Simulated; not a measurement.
# Rb4Br4, PBE: a self-consistent calculation at fixed positions

Program: an electronic-structure code (development build), plane waves with its own PAW datasets. The cell is strained, with displaced atoms. It was generated, and needn't be a real material.

## Input

Lengths are in Å, energies in eV and positions fractional. Keys for the starting density, mixing and convergence are left out.

```yaml
crystal:
  lattice:
    - [-3.484362, 7.010882, 3.496542]
    - [3.282838, -3.551446, 6.883569]
    - [3.475756, 3.549783, -0.097291]
  atoms:
    - { symbol: Rb, position: [0.009283, 0.021753, 0.005027] }
    - { symbol: Rb, position: [0.04643, 0.563179, 0.431609] }
    - { symbol: Rb, position: [0.550876, 0.736854, 0.669249] }
    - { symbol: Rb, position: [0.475387, 0.249206, 0.294271] }
    - { symbol: Br, position: [0.229911, 0.361888, 0.861779] }
    - { symbol: Br, position: [0.282045, 0.873403, 0.435702] }
    - { symbol: Br, position: [0.756114, 0.132077, 0.726825] }
    - { symbol: Br, position: [0.711438, 0.623918, 0.185547] }
kpoints:
  mp_grid: { grid: [3, 2, 4], shift: [0.5, 0.0, 0.5] }
magnetization:
  spin_polarized: false
scf:
  occupations: { method: methfessel_paxton, width: 0.0123 }
  lower_state_search: "off"
hamiltonian:
  pseudopotentials: { kind: paw }
  xc: pbe
basis:
  ecutwfc: 420
```

## Result

- Free energy: -24214.8064 eV per cell, -3026.8508 eV per atom (its zero depends on the PAW datasets)
- Energy extrapolated to zero smearing: -24214.8064 eV per cell
- Valence electrons: 64
- k-points at the start of the run: 12
- Spin: not polarised

Electrons near each atom are the smooth valence density's integral over a sphere (radii in Å: Rb 1.40, Br 1.40). The spheres may overlap, only waves up to 11 Å⁻¹ are summed, and the values aren't ionic charges.

| Atom | Electrons |
|---|---|
| Rb 1 | 7.46 |
| Rb 2 | 7.46 |
| Rb 3 | 7.55 |
| Rb 4 | 7.46 |
| Br 5 | 6.11 |
| Br 6 | 6.12 |
| Br 7 | 6.08 |
| Br 8 | 6.17 |

Long-wave Fourier components of the smooth valence density, as its integral over the cell times exp(-iG·r), in electrons:

| h k l | d, Å | Re | Im |
|---|---|---|---|
| 0 1 0 | 8.290 | 0.07 | 1.36 |
| 1 0 0 | 8.089 | -1.67 | -1.41 |
| 1 -1 0 | 6.333 | 3.73 | 1.61 |
| 1 1 0 | 5.366 | -1.37 | 0.26 |
| 0 0 1 | 4.753 | -4.31 | -1.06 |
| 1 0 1 | 4.739 | 4.23 | 3.40 |
| 1 -1 1 | 4.285 | -2.22 | 3.53 |
| 0 2 0 | 4.145 | -3.05 | -6.66 |
| 0 1 1 | 4.133 | 4.73 | -3.35 |
| 0 1 -1 | 4.114 | 3.58 | -11.6 |
| 2 0 0 | 4.045 | 3.39 | -6.51 |
| 1 -2 0 | 3.963 | 3.50 | 2.00 |
| 1 1 1 | 3.962 | 6.22 | 2.71 |
| 2 -1 0 | 3.896 | -5.09 | 4.89 |

This state isn't known to be the ground state.
